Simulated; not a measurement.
# La2Al2O6, r2SCAN: a self-consistent calculation at fixed positions

Program: an electronic-structure code (development build), plane waves with its own PAW datasets. The cell is a slab in vacuum. It was generated, and needn't be a real material.

## Input

Lengths are in Å, energies in eV and positions fractional. Keys for the starting density, mixing and convergence are left out.

```yaml
crystal:
  lattice:
    - [5.418674, 0.0, 0.0]
    - [-0.034125, 7.666648, 0.0]
    - [0.0, 0.0, 18.73342726]
  atoms:
    - { symbol: La, position: [0.893424, 0.863619, 0.52477249] }
    - { symbol: La, position: [0.859866, 0.381313, 0.5378504] }
    - { symbol: Al, position: [0.389653, 0.615192, 0.52954021] }
    - { symbol: Al, position: [0.314966, 0.144441, 0.54051432] }
    - { symbol: O, position: [0.319288, 0.37435, 0.54037429] }
    - { symbol: O, position: [0.057294, 0.690649, 0.45541302] }
    - { symbol: O, position: [0.649024, 0.127494, 0.45373438] }
    - { symbol: O, position: [0.424776, 0.86529, 0.54626562] }
    - { symbol: O, position: [0.15632, 0.089867, 0.46757793] }
    - { symbol: O, position: [0.649031, 0.655439, 0.4576896] }
kpoints:
  mp_grid: { grid: [4, 3, 1], shift: [0.5, 0.0, 0.0] }
magnetization:
  spin_polarized: false
scf:
  occupations: { method: fermi_dirac, width: 0.0455 }
  lower_state_search: "off"
hamiltonian:
  pseudopotentials: { kind: paw }
  xc: r2scan
efield:
  axis: 3
  dipole_correction: true
  amplitude: 0.181
basis:
  ecutwfc: 500
```

## Result

- Free energy: -17020.8740 eV per cell, -1702.0874 eV per atom (its zero depends on the PAW datasets)
- Energy extrapolated to zero smearing: -17020.8513 eV per cell
- Valence electrons: 64
- k-points at the start of the run: 6
- Spin: not polarised

Electrons near each atom are the smooth valence density's integral over a sphere (radii in Å: La 1.40, Al 1.40, O 0.95). The spheres may overlap, only waves up to 11 Å⁻¹ are summed, and the values aren't ionic charges.

| Atom | Electrons |
|---|---|
| La 1 | 8.41 |
| La 2 | 8.07 |
| Al 3 | 2.54 |
| Al 4 | 3.43 |
| O 5 | 5.77 |
| O 6 | 5.56 |
| O 7 | 5.34 |
| O 8 | 5.58 |
| O 9 | 5.63 |
| O 10 | 5.51 |

Long-wave Fourier components of the smooth valence density, as its integral over the cell times exp(-iG·r), in electrons:

| h k l | d, Å | Re | Im |
|---|---|---|---|
| 0 0 1 | 18.733 | -61.0 | 2.05 |
| 0 0 2 | 9.367 | 52.6 | -3.33 |
| 0 1 0 | 7.667 | 2.70 | 3.75 |
| 0 1 1 | 7.095 | -1.45 | -4.74 |
| 0 1 -1 | 7.095 | -3.84 | -2.53 |
| 0 0 3 | 6.245 | -40.6 | 3.51 |
| 0 1 2 | 5.933 | 0.35 | 5.37 |
| 0 1 -2 | 5.933 | 4.68 | 1.15 |
| 1 0 0 | 5.419 | 3.00 | 2.50 |
| 1 0 1 | 5.205 | -1.45 | -3.12 |
| 1 0 -1 | 5.205 | -4.61 | -1.67 |
| 0 1 3 | 4.842 | 0.46 | -5.52 |
| 0 1 -3 | 4.842 | -5.09 | 0.26 |
| 1 0 2 | 4.690 | 0.21 | 3.46 |

This state isn't known to be the ground state.
